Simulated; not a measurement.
# RbCd4As3Hg, r2SCAN: a self-consistent calculation at fixed positions

Program: an electronic-structure code (development build), plane waves with its own PAW datasets. The cell is a crystal's, with a point defect. It was generated, and needn't be a real material.

## Input

Lengths are in Å, energies in eV and positions fractional. Keys for the starting density, mixing and convergence are left out.

```yaml
crystal:
  lattice:
    - [4.746226, -0.028683, 0.09281]
    - [-2.397954, 4.010342, 0.040312]
    - [-2.125988, 1.621897, 13.557178]
  atoms:
    - { symbol: Rb, position: [0.496823, 0.448601, 0.504905] }
    - { symbol: Cd, position: [0.074576, 0.902693, 0.250027] }
    - { symbol: Cd, position: [0.917218, 0.114642, 0.725054] }
    - { symbol: Cd, position: [0.312113, 0.708145, 0.903603] }
    - { symbol: Cd, position: [0.652433, 0.34157, 0.09034] }
    - { symbol: As, position: [0.200519, 0.767903, 0.698937] }
    - { symbol: As, position: [0.816024, 0.276133, 0.31642] }
    - { symbol: As, position: [0.980211, 0.011573, 0.991194] }
    - { symbol: Hg, position: [0.328885, 0.799152, 0.086502] }
kpoints:
  mp_grid: { grid: [5, 5, 2], shift: [0.0, 0.5, 0.5] }
magnetization:
  spin_polarized: false
scf:
  occupations: { method: fermi_dirac, width: 0.1004 }
  lower_state_search: "off"
hamiltonian:
  pseudopotentials: { kind: paw }
  xc: r2scan
basis:
  ecutwfc: 500
```

## Result

- Free energy: -64770.3117 eV per cell, -7196.7013 eV per atom (its zero depends on the PAW datasets)
- Energy extrapolated to zero smearing: -64770.2557 eV per cell
- Valence electrons: 154
- k-points at the start of the run: 25
- Spin: not polarised

Electrons near each atom are the smooth valence density's integral over a sphere (radii in Å: Rb 1.40, Cd 1.40, As 1.40, Hg 1.40). The spheres may overlap, only waves up to 11 Å⁻¹ are summed, and the values aren't ionic charges.

| Atom | Electrons |
|---|---|
| Rb 1 | 7.45 |
| Cd 2 | 18.66 |
| Cd 3 | 18.68 |
| Cd 4 | 18.70 |
| Cd 5 | 19.11 |
| As 6 | 14.02 |
| As 7 | 13.92 |
| As 8 | 14.08 |
| Hg 9 | 19.13 |

Long-wave Fourier components of the smooth valence density, as its integral over the cell times exp(-iG·r), in electrons:

| h k l | d, Å | Re | Im |
|---|---|---|---|
| 0 0 1 | 13.558 | 41.7 | -8.13 |
| 0 0 2 | 6.779 | -12.5 | -18.0 |
| 0 0 3 | 4.519 | 28.7 | -15.1 |
| 1 -1 -1 | 4.077 | 18.7 | -2.40 |
| 1 0 0 | 4.056 | 19.9 | -13.5 |
| 1 -1 0 | 4.031 | -26.2 | -2.47 |
| 0 1 0 | 3.958 | 22.4 | 12.5 |
| 0 1 1 | 3.950 | -1.84 | 19.3 |
| 1 0 -1 | 3.935 | -20.5 | -17.0 |
| 1 0 1 | 3.839 | 7.17 | -8.55 |
| 1 -1 -2 | 3.789 | 26.8 | -3.20 |
| 1 -1 1 | 3.680 | -45.4 | 2.20 |
| 0 1 -1 | 3.664 | 18.8 | 14.3 |
| 0 1 2 | 3.646 | -20.2 | -1.24 |

This state isn't known to be the ground state.
